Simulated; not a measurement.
# Lu4S8Mg2, a composed functional: a self-consistent calculation at fixed positions

Program: an electronic-structure code (development build), plane waves with its own PAW datasets. The cell is strained, with displaced atoms. It was generated, and needn't be a real material.

## Input

Lengths are in Å, energies in eV and positions fractional. Keys for the starting density, mixing and convergence are left out.

```yaml
crystal:
  lattice:
    - [-0.009919, 5.338249, 5.353752]
    - [5.338937, 0.052146, 5.291687]
    - [5.392666, 5.329914, -0.001584]
  atoms:
    - { symbol: Lu, position: [0.631259, 0.616936, 0.627191] }
    - { symbol: Lu, position: [0.118726, 0.630354, 0.630773] }
    - { symbol: Lu, position: [0.61625, 0.633537, 0.116663] }
    - { symbol: Lu, position: [0.625793, 0.122965, 0.618191] }
    - { symbol: S, position: [0.378799, 0.370075, 0.380144] }
    - { symbol: S, position: [0.377353, 0.874566, 0.873529] }
    - { symbol: S, position: [0.377634, 0.367475, 0.875811] }
    - { symbol: S, position: [0.875088, 0.372314, 0.872767] }
    - { symbol: S, position: [0.887144, 0.376114, 0.370961] }
    - { symbol: S, position: [0.876494, 0.881722, 0.883459] }
    - { symbol: S, position: [0.379049, 0.87467, 0.382705] }
    - { symbol: S, position: [0.881108, 0.871712, 0.380327] }
    - { symbol: Mg, position: [0.99645, 0.00494, 0.994423] }
    - { symbol: Mg, position: [0.241857, 0.248709, 0.262794] }
kpoints:
  mp_grid: { grid: [3, 3, 3], shift: [0.0, 0.0, 0.0] }
magnetization:
  spin_polarized: false
scf:
  occupations: { method: fermi_dirac }
  lower_state_search: "off"
hamiltonian:
  pseudopotentials: { kind: paw }
  xc: { exchange: r2scan, correlation: pbe }
basis:
  ecutwfc: 500
```

## Result

- Free energy: -70095.9829 eV per cell, -5006.8559 eV per atom (its zero depends on the PAW datasets)
- Energy extrapolated to zero smearing: -70095.9829 eV per cell
- Valence electrons: 168
- k-points at the start of the run: 14
- Spin: not polarised

Electrons near each atom are the smooth valence density's integral over a sphere (radii in Å: Lu 1.40, S 1.32, Mg 1.40). The spheres may overlap, only waves up to 11 Å⁻¹ are summed, and the values aren't ionic charges.

| Atom | Electrons |
|---|---|
| Lu 1 | 22.88 |
| Lu 2 | 22.86 |
| Lu 3 | 22.84 |
| Lu 4 | 22.88 |
| S 5 | 5.56 |
| S 6 | 5.57 |
| S 7 | 5.52 |
| S 8 | 5.58 |
| S 9 | 5.55 |
| S 10 | 5.56 |
| S 11 | 5.55 |
| S 12 | 5.56 |
| Mg 13 | 9.47 |
| Mg 14 | 9.45 |

Long-wave Fourier components of the smooth valence density, as its integral over the cell times exp(-iG·r), in electrons:

| h k l | d, Å | Re | Im |
|---|---|---|---|
| 1 0 0 | 6.190 | -21.6 | 23.1 |
| 0 0 1 | 6.176 | -22.6 | 24.1 |
| 1 1 1 | 6.175 | -20.7 | -23.0 |
| 0 1 0 | 6.094 | -21.3 | 22.6 |
| 0 1 1 | 5.370 | -1.48 | 0.66 |
| 1 1 0 | 5.323 | -0.35 | -0.56 |
| 1 0 1 | 5.308 | -2.59 | 0.62 |
| 1 0 -1 | 3.803 | 15.4 | -1.23 |
| 1 1 2 | 3.791 | 15.3 | -0.84 |
| 2 1 1 | 3.780 | 15.2 | 4.90 |
| 1 -1 0 | 3.759 | 15.1 | 0.02 |
| 1 2 1 | 3.758 | 15.3 | -2.97 |
| 0 1 -1 | 3.737 | 15.3 | 3.61 |
| 0 1 2 | 3.247 | 36.2 | 32.0 |

This state isn't known to be the ground state.
